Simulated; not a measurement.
# Ni4Sn2V2Hg3Er3, a composed functional: a self-consistent calculation at fixed positions

Program: an electronic-structure code (development build), plane waves with its own PAW datasets. The cell is a stack of two films. It was generated, and needn't be a real material.

## Input

Lengths are in Å, energies in eV and positions fractional. Keys for the starting density, mixing and convergence are left out.

```yaml
crystal:
  lattice:
    - [4.043538, -0.011293, 0.004874]
    - [1.100878, -3.761024, -0.022329]
    - [0.022569, 0.118004, 18.608748]
  atoms:
    - { symbol: Ni, position: [0.855477, 0.968573, 0.127468] }
    - { symbol: Ni, position: [0.17619, 0.254512, 0.333879] }
    - { symbol: Ni, position: [0.193582, 0.277332, 0.026674] }
    - { symbol: Ni, position: [0.510836, 0.621103, 0.233028] }
    - { symbol: Sn, position: [0.529277, 0.569042, 0.078504] }
    - { symbol: Sn, position: [0.816464, 0.924224, 0.283531] }
    - { symbol: V, position: [0.191183, 0.294668, 0.174624] }
    - { symbol: V, position: [0.498819, 0.609025, 0.392481] }
    - { symbol: Hg, position: [0.462597, 0.455602, 0.583093] }
    - { symbol: Hg, position: [0.463688, 0.460874, 0.761599] }
    - { symbol: Hg, position: [0.438904, 0.436991, 0.939302] }
    - { symbol: Er, position: [0.94726, 0.925885, 0.488301] }
    - { symbol: Er, position: [0.956843, 0.930419, 0.674109] }
    - { symbol: Er, position: [0.983353, 0.972852, 0.854366] }
kpoints:
  mp_grid: { grid: [5, 5, 1], shift: [0.0, 0.5, 0.0] }
magnetization:
  spin_polarized: false
scf:
  occupations: { method: fermi_dirac }
  lower_state_search: standard
hamiltonian:
  pseudopotentials: { kind: paw }
  xc: { exchange: r2scan, correlation: pbe }
basis:
  ecutwfc: 500
```

## Result

- Free energy: -119045.9100 eV per cell, -8503.2793 eV per atom (its zero depends on the PAW datasets)
- Energy extrapolated to zero smearing: -119045.1903 eV per cell
- Valence electrons: 252
- k-points at the start of the run: 13
- Spin: not polarised

Electrons near each atom are the smooth valence density's integral over a sphere (radii in Å: Ni 1.38, Sn 1.40, V 1.40, Hg 1.40, Er 1.40). The spheres may overlap, only waves up to 11 Å⁻¹ are summed, and the values aren't ionic charges.

| Atom | Electrons |
|---|---|
| Ni 1 | 17.80 |
| Ni 2 | 17.71 |
| Ni 3 | 18.23 |
| Ni 4 | 17.96 |
| Sn 5 | 12.64 |
| Sn 6 | 12.60 |
| V 7 | 12.13 |
| V 8 | 11.88 |
| Hg 9 | 18.72 |
| Hg 10 | 18.75 |
| Hg 11 | 19.04 |
| Er 12 | 19.96 |
| Er 13 | 20.02 |
| Er 14 | 19.99 |

Long-wave Fourier components of the smooth valence density, as its integral over the cell times exp(-iG·r), in electrons:

| h k l | d, Å | Re | Im |
|---|---|---|---|
| 0 0 1 | 18.608 | 12.3 | -16.7 |
| 0 0 2 | 9.304 | -11.2 | -9.57 |
| 0 0 3 | 6.202 | 1.38 | 2.50 |
| 0 0 4 | 4.652 | -3.05 | -8.91 |
| 1 0 0 | 3.877 | -0.16 | -14.0 |
| 1 0 1 | 3.800 | -8.44 | -7.22 |
| 1 0 -1 | 3.792 | -6.93 | -16.4 |
| 0 1 0 | 3.758 | -5.49 | -7.25 |
| 0 0 5 | 3.721 | -15.1 | -0.53 |
| 0 1 -1 | 3.692 | -9.68 | -23.4 |
| 0 1 1 | 3.674 | -12.4 | -18.3 |
| 1 0 2 | 3.587 | 14.4 | -8.40 |
| 1 0 -2 | 3.572 | -9.75 | -11.2 |
| 0 1 -2 | 3.500 | -9.73 | -11.7 |

This state isn't known to be the ground state.
